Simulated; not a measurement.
# IrCd, HSE06: a self-consistent calculation at fixed positions

Program: an electronic-structure code (development build), plane waves with its own PAW datasets. The cell is a known structure type with other elements put in, then strained and with its atoms displaced. It was generated, and needn't be a real material.

## Input

Lengths are in Å, energies in eV and positions fractional. Keys for the starting density, mixing and convergence are left out.

```yaml
crystal:
  lattice:
    - [3.184004, 0.021195, 0.001333]
    - [0.021195, 3.165218, 0.029937]
    - [0.001333, 0.029937, 3.190923]
  atoms:
    - { symbol: Ir, position: [0.959802, 0.026802, 0.032668] }
    - { symbol: Cd, position: [0.553766, 0.526355, 0.509946] }
kpoints:
  mp_grid: { grid: [4, 4, 4], shift: [0, 0, 0] }
magnetization:
  spin_polarized: false
scf:
  occupations: { method: fermi_dirac }
hamiltonian:
  pseudopotentials: { kind: paw }
  xc: hse06
basis:
  ecutwfc: 420
```

## Result

The hybrid ran on the mesh above. Its free energy and density were then corrected to a 6×6×6 mesh, by adding the change that a PBE run showed between the two meshes.

- Free energy: -20194.0629 eV per cell, -10097.0315 eV per atom (its zero depends on the PAW datasets)
- Valence electrons: 37
- k-points at the start of the run: 36
- Spin: not polarised

Electrons near each atom are the smooth valence density's integral over a sphere (radii in Å: Ir 1.40, Cd 1.40). The spheres may overlap, only waves up to 11 Å⁻¹ are summed, and the values aren't ionic charges.

| Atom | Electrons |
|---|---|
| Ir 1 | 16.01 |
| Cd 2 | 19.18 |

Long-wave Fourier components of the smooth valence density, as its integral over the cell times exp(-iG·r), in electrons:

| h k l | d, Å | Re | Im |
|---|---|---|---|
| 0 0 1 | 3.191 | -3.63 | -1.29 |
| 1 0 0 | 3.184 | -2.96 | 7.32 |
| 0 1 0 | 3.165 | -3.40 | 0.54 |
| 0 1 1 | 2.268 | 16.9 | -4.97 |
| 1 1 0 | 2.260 | 16.3 | -4.52 |
| 1 0 1 | 2.254 | 16.7 | -3.79 |
| 1 0 -1 | 2.253 | 16.4 | 0.21 |
| 1 -1 0 | 2.230 | 16.6 | 1.02 |
| 0 1 -1 | 2.226 | 17.2 | -0.82 |
| 1 1 1 | 1.856 | -2.17 | 3.90 |
| 1 -1 -1 | 1.839 | -4.31 | 3.74 |
| 1 1 -1 | 1.832 | -2.84 | 4.88 |
| 1 -1 1 | 1.817 | -3.30 | 2.90 |
| 0 0 2 | 1.595 | 9.67 | -2.19 |

This state isn't known to be the ground state.
